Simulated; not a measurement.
# Ca2As2Br2, PBE: a self-consistent calculation at fixed positions

Program: an electronic-structure code (development build), plane waves with its own PAW datasets. The cell is a known structure type with other elements put in, at an estimated volume. It was generated, and needn't be a real material.

## Input

Lengths are in Å, energies in eV and positions fractional. Keys for the starting density, mixing and convergence are left out.

```yaml
crystal:
  lattice:
    - [4.109258, 0.0, 0.0]
    - [0.0, 4.109258, 0.0]
    - [0.0, 0.0, 8.426216]
  atoms:
    - { symbol: Ca, position: [0.0, 0.5, 0.14] }
    - { symbol: Ca, position: [0.5, 0.0, 0.86] }
    - { symbol: As, position: [0.0, 0.0, 0.0] }
    - { symbol: As, position: [0.5, 0.5, 0.0] }
    - { symbol: Br, position: [0.0, 0.5, 0.67] }
    - { symbol: Br, position: [0.5, 0.0, 0.33] }
kpoints:
  mp_grid: { grid: [5, 5, 2], shift: [0.5, 0.5, 0.0] }
magnetization:
  spin_polarized: false
scf:
  occupations: { method: fermi_dirac }
  lower_state_search: "off"
hamiltonian:
  pseudopotentials: { kind: paw }
  xc: pbe
total_charge: 1
basis:
  ecutwfc: 420
```

## Result

- Free energy: -18917.1503 eV per cell, -3152.8584 eV per atom (its zero depends on the PAW datasets)
- Energy extrapolated to zero smearing: -18917.0643 eV per cell
- Valence electrons: 63
- k-points at the start of the run: 12
- Spin: not polarised

Electrons near each atom are the smooth valence density's integral over a sphere (radii in Å: Ca 1.40, As 1.40, Br 1.40). The spheres may overlap, only waves up to 11 Å⁻¹ are summed, and the values aren't ionic charges.

| Atom | Electrons |
|---|---|
| Ca 1 | 9.16 |
| Ca 2 | 9.16 |
| As 3 | 14.38 |
| As 4 | 14.38 |
| Br 5 | 5.85 |
| Br 6 | 5.85 |

Long-wave Fourier components of the smooth valence density, as its integral over the cell times exp(-iG·r), in electrons:

| h k l | d, Å | Re | Im |
|---|---|---|---|
| 0 0 1 | 8.426 | 33.7 | 0.00 |
| 0 0 2 | 4.213 | 16.7 | 0.00 |
| 0 1 1 | 3.693 | 0.00 | 3.27 |
| 0 1 -1 | 3.693 | 0.00 | -3.27 |
| 1 0 1 | 3.693 | 0.00 | -3.27 |
| 1 0 -1 | 3.693 | 0.00 | 3.27 |
| 0 1 2 | 2.942 | 0.00 | 15.6 |
| 0 1 -2 | 2.942 | 0.00 | -15.6 |
| 1 0 2 | 2.942 | 0.00 | -15.6 |
| 1 0 -2 | 2.942 | 0.00 | 15.6 |
| 1 1 0 | 2.906 | 3.48 | 0.00 |
| 1 -1 0 | 2.906 | 3.48 | 0.00 |
| 0 0 3 | 2.809 | 14.8 | 0.00 |
| 1 1 1 | 2.747 | 14.4 | 0.00 |

This state isn't known to be the ground state.
